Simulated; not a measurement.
# Hf2Sb2As4Br2, PBE: a self-consistent calculation at fixed positions

Program: an electronic-structure code (development build), plane waves with its own PAW datasets. The cell is a known structure type with other elements put in, then strained and with its atoms displaced. It was generated, and needn't be a real material.

## Input

Lengths are in Å, energies in eV and positions fractional. Keys for the starting density, mixing and convergence are left out.

```yaml
crystal:
  lattice:
    - [0.079875, 4.077214, -0.014665]
    - [6.605163, -1.907218, 0.111164]
    - [0.018395, 0.039966, -10.070038]
  atoms:
    - { symbol: Hf, position: [0.983964, 0.998861, 0.499912] }
    - { symbol: Sb, position: [0.286546, 0.579001, 0.806087] }
    - { symbol: Sb, position: [0.707777, 0.413623, 0.191905] }
    - { symbol: As, position: [0.929597, 0.857914, 0.761737] }
    - { symbol: As, position: [0.092969, 0.141367, 0.242973] }
    - { symbol: Br, position: [0.385777, 0.737025, 0.426012] }
    - { symbol: Br, position: [0.64407, 0.269804, 0.57524] }
    - { symbol: As, position: [0.326697, 0.703674, 0.056356] }
    - { symbol: As, position: [0.624768, 0.269366, 0.949803] }
    - { symbol: Hf, position: [0.016916, 0.007057, 0.003582] }
kpoints:
  mp_grid: { grid: [5, 3, 2], shift: [0.0, 0.5, 0.5] }
magnetization:
  spin_polarized: false
scf:
  occupations: { method: fermi_dirac }
  lower_state_search: "off"
hamiltonian:
  pseudopotentials: { kind: paw }
  xc: pbe
total_charge: 1
basis:
  ecutwfc: 420
```

## Result

- Free energy: -69415.9698 eV per cell, -6941.5970 eV per atom (its zero depends on the PAW datasets)
- Energy extrapolated to zero smearing: -69415.8995 eV per cell
- Valence electrons: 155
- k-points at the start of the run: 15
- Spin: not polarised

Electrons near each atom are the smooth valence density's integral over a sphere (radii in Å: Hf 1.40, Sb 1.40, As 1.40, Br 1.40). The spheres may overlap, only waves up to 11 Å⁻¹ are summed, and the values aren't ionic charges.

| Atom | Electrons |
|---|---|
| Hf 1 | 23.60 |
| Sb 2 | 12.91 |
| Sb 3 | 12.93 |
| As 4 | 14.07 |
| As 5 | 14.12 |
| Br 6 | 6.04 |
| Br 7 | 6.03 |
| As 8 | 13.94 |
| As 9 | 14.05 |
| Hf 10 | 23.87 |

Long-wave Fourier components of the smooth valence density, as its integral over the cell times exp(-iG·r), in electrons:

| h k l | d, Å | Re | Im |
|---|---|---|---|
| 0 0 1 | 10.069 | 27.3 | -1.01 |
| 0 1 0 | 6.641 | 34.5 | -1.83 |
| 0 1 -1 | 5.580 | 8.20 | -1.53 |
| 0 1 1 | 5.509 | -29.2 | -1.93 |
| 0 0 2 | 5.034 | 26.3 | -1.26 |
| 0 1 -2 | 4.039 | 37.1 | -2.38 |
| 0 1 2 | 3.985 | 33.6 | -0.25 |
| 1 0 0 | 3.939 | 35.5 | -3.20 |
| 1 -1 0 | 3.853 | 34.6 | -1.59 |
| 1 0 1 | 3.673 | -9.38 | -5.92 |
| 1 0 -1 | 3.664 | -7.23 | -6.30 |
| 1 -1 1 | 3.613 | -12.2 | -5.31 |
| 1 -1 -1 | 3.585 | -8.25 | -4.17 |
| 0 0 3 | 3.356 | -10.1 | -2.07 |

This state isn't known to be the ground state.
